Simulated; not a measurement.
# Sc2AuSi2, r2SCAN: a self-consistent calculation at fixed positions

Program: an electronic-structure code (development build), plane waves with its own PAW datasets. The cell is a crystal's, with a point defect. It was generated, and needn't be a real material.

## Input

Lengths are in Å, energies in eV and positions fractional. Keys for the starting density, mixing and convergence are left out.

```yaml
crystal:
  lattice:
    - [4.061786, 0.05346, 0.052016]
    - [-1.984595, 3.716211, -0.006494]
    - [0.084014, 0.036393, 6.59593]
  atoms:
    - { symbol: Sc, position: [0.971485, 0.964319, 0.488595] }
    - { symbol: Au, position: [0.607291, 0.272072, 0.176646] }
    - { symbol: Sc, position: [0.019466, 0.024433, 0.965293] }
    - { symbol: Si, position: [0.311009, 0.637193, 0.307347] }
    - { symbol: Si, position: [0.236045, 0.650204, 0.676988] }
kpoints:
  mp_grid: { grid: [5, 5, 3], shift: [0.0, 0.5, 0.5] }
magnetization:
  spin_polarized: false
scf:
  occupations: { method: fermi_dirac, width: 0.0183 }
  lower_state_search: "off"
hamiltonian:
  pseudopotentials: { kind: paw }
  xc: r2scan
basis:
  ecutwfc: 500
```

## Result

- Free energy: -18724.7079 eV per cell, -3744.9416 eV per atom (its zero depends on the PAW datasets)
- Energy extrapolated to zero smearing: -18724.7061 eV per cell
- Valence electrons: 49
- k-points at the start of the run: 38
- Spin: not polarised

Electrons near each atom are the smooth valence density's integral over a sphere (radii in Å: Sc 1.40, Au 1.40, Si 1.40). The spheres may overlap, only waves up to 11 Å⁻¹ are summed, and the values aren't ionic charges.

| Atom | Electrons |
|---|---|
| Sc 1 | 9.72 |
| Au 2 | 18.14 |
| Sc 3 | 9.48 |
| Si 4 | 3.61 |
| Si 5 | 3.40 |

Long-wave Fourier components of the smooth valence density, as its integral over the cell times exp(-iG·r), in electrons:

| h k l | d, Å | Re | Im |
|---|---|---|---|
| 0 0 1 | 6.594 | 4.86 | -13.9 |
| 0 1 0 | 3.742 | 10.4 | -10.4 |
| 1 0 0 | 3.607 | 3.28 | 5.60 |
| 1 -1 0 | 3.531 | 5.29 | -9.42 |
| 0 0 2 | 3.297 | 3.31 | -6.54 |
| 0 1 1 | 3.269 | -11.0 | -6.43 |
| 0 1 -1 | 3.240 | 10.6 | -11.5 |
| 1 0 1 | 3.202 | 2.85 | 12.7 |
| 1 -1 1 | 3.135 | -11.1 | 1.23 |
| 1 0 -1 | 3.129 | -11.4 | -7.48 |
| 1 -1 -1 | 3.091 | 6.55 | -10.7 |
| 0 1 2 | 2.486 | 3.67 | 9.60 |
| 1 0 2 | 2.467 | 19.1 | 6.05 |
| 0 1 -2 | 2.461 | 18.1 | 1.73 |

This state isn't known to be the ground state.
